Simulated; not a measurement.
# Ho2Pt6, PBE: a self-consistent calculation at fixed positions

Program: an electronic-structure code (development build), plane waves with its own PAW datasets. The cell is strained, with displaced atoms. It was generated, and needn't be a real material.

## Input

Lengths are in Å, energies in eV and positions fractional. Keys for the starting density, mixing and convergence are left out.

```yaml
crystal:
  lattice:
    - [3.944204, 0.021898, -4.022332]
    - [-0.03545, 4.07854, -0.057348]
    - [4.0736, -0.092797, 4.151727]
  atoms:
    - { symbol: Ho, position: [0.99851, 0.000156, 0.997574] }
    - { symbol: Ho, position: [0.493508, 0.996703, 0.489358] }
    - { symbol: Pt, position: [0.241812, 0.483153, 0.7549] }
    - { symbol: Pt, position: [0.738434, 0.513123, 0.24795] }
    - { symbol: Pt, position: [0.997834, 0.014477, 0.509047] }
    - { symbol: Pt, position: [0.51899, 0.997785, 0.017964] }
    - { symbol: Pt, position: [0.239322, 0.537559, 0.263649] }
    - { symbol: Pt, position: [0.732377, 0.484749, 0.72902] }
kpoints:
  mp_grid: { grid: [3, 5, 3], shift: [0.0, 0.5, 0.0] }
magnetization:
  spin_polarized: false
scf:
  occupations: { method: fermi_dirac }
  lower_state_search: "off"
hamiltonian:
  pseudopotentials: { kind: paw }
  xc: pbe
basis:
  ecutwfc: 420
```

## Result

- Free energy: -97777.7575 eV per cell, -12222.2197 eV per atom (its zero depends on the PAW datasets)
- Energy extrapolated to zero smearing: -97776.9802 eV per cell
- Valence electrons: 150
- k-points at the start of the run: 23
- Spin: not polarised

Electrons near each atom are the smooth valence density's integral over a sphere (radii in Å: Ho 1.40, Pt 1.40). The spheres may overlap, only waves up to 11 Å⁻¹ are summed, and the values aren't ionic charges.

| Atom | Electrons |
|---|---|
| Ho 1 | 19.25 |
| Ho 2 | 19.35 |
| Pt 3 | 17.03 |
| Pt 4 | 17.09 |
| Pt 5 | 17.09 |
| Pt 6 | 17.07 |
| Pt 7 | 17.08 |
| Pt 8 | 17.06 |

Long-wave Fourier components of the smooth valence density, as its integral over the cell times exp(-iG·r), in electrons:

| h k l | d, Å | Re | Im |
|---|---|---|---|
| 0 0 1 | 5.813 | -2.75 | -1.90 |
| 1 0 0 | 5.632 | -0.89 | 1.40 |
| 1 0 -1 | 4.084 | 5.18 | -1.54 |
| 0 1 0 | 4.077 | 5.77 | 0.84 |
| 1 0 1 | 4.007 | 5.86 | 4.25 |
| 0 1 -1 | 3.389 | -4.27 | 2.45 |
| 1 1 0 | 3.314 | 2.50 | -0.48 |
| 1 -1 0 | 3.291 | -0.85 | 2.25 |
| 0 1 1 | 3.289 | 8.22 | -0.80 |
| 1 1 -1 | 2.926 | 5.33 | 1.82 |
| 0 0 2 | 2.907 | 5.54 | -1.95 |
| 1 -1 1 | 2.882 | 5.58 | 6.49 |
| 1 -1 -1 | 2.846 | 6.31 | -3.63 |
| 1 1 1 | 2.834 | 4.87 | 5.10 |

This state isn't known to be the ground state.
